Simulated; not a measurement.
# Co2LuSi2, ωPBEh: a self-consistent calculation at fixed positions

Program: an electronic-structure code (development build), plane waves with its own PAW datasets. The cell is a known structure type with other elements put in, at an estimated volume. It was generated, and needn't be a real material.

## Input

Lengths are in Å, energies in eV and positions fractional. Keys for the starting density, mixing and convergence are left out.

```yaml
crystal:
  lattice:
    - [0.0, 3.792233, 0.0]
    - [3.792233, 0.0, 0.0]
    - [1.896116, 1.896116, -5.033189]
  atoms:
    - { symbol: Co, position: [0.75, 0.25, 0.5] }
    - { symbol: Co, position: [0.25, 0.75, 0.5] }
    - { symbol: Lu, position: [0.0, 0.0, 0.0] }
    - { symbol: Si, position: [0.375, 0.375, 0.25] }
    - { symbol: Si, position: [0.625, 0.625, 0.75] }
kpoints:
  mp_grid: { grid: [3, 3, 2], shift: [0, 0, 0] }
magnetization:
  spin_polarized: false
scf:
  occupations: { method: fermi_dirac }
hamiltonian:
  pseudopotentials: { kind: paw }
  xc: wpbeh
basis:
  ecutwfc: 420
```

## Result

The hybrid ran on the mesh above. Its free energy and density were then corrected to a 5×5×4 mesh, by adding the change that a PBE run showed between the two meshes.

- Free energy: -26249.3430 eV per cell, -5249.8686 eV per atom (its zero depends on the PAW datasets)
- Valence electrons: 67
- k-points at the start of the run: 8
- Spin: not polarised

Electrons near each atom are the smooth valence density's integral over a sphere (radii in Å: Co 1.39, Lu 1.40, Si 1.40). The spheres may overlap, only waves up to 11 Å⁻¹ are summed, and the values aren't ionic charges.

| Atom | Electrons |
|---|---|
| Co 1 | 17.22 |
| Co 2 | 17.22 |
| Lu 3 | 22.90 |
| Si 4 | 3.84 |
| Si 5 | 3.84 |

Long-wave Fourier components of the smooth valence density, as its integral over the cell times exp(-iG·r), in electrons:

| h k l | d, Å | Re | Im |
|---|---|---|---|
| 0 0 1 | 5.033 | -9.06 | 0.00 |
| 0 1 0 | 3.549 | 16.5 | 0.00 |
| 0 1 1 | 3.549 | 16.5 | 0.00 |
| 1 0 0 | 3.549 | 16.5 | 0.00 |
| 1 0 1 | 3.549 | 16.5 | 0.00 |
| 1 1 1 | 2.682 | -6.38 | 0.00 |
| 1 -1 0 | 2.682 | -6.38 | 0.00 |
| 0 0 2 | 2.517 | 36.8 | 0.00 |
| 0 1 -1 | 2.513 | 16.0 | 0.00 |
| 1 0 2 | 2.513 | 16.0 | 0.00 |
| 1 0 -1 | 2.513 | 16.0 | 0.00 |
| 0 1 2 | 2.513 | 16.0 | 0.00 |
| 1 1 0 | 2.367 | 36.4 | 0.00 |
| 1 1 2 | 2.367 | 36.4 | 0.00 |

This state isn't known to be the ground state.
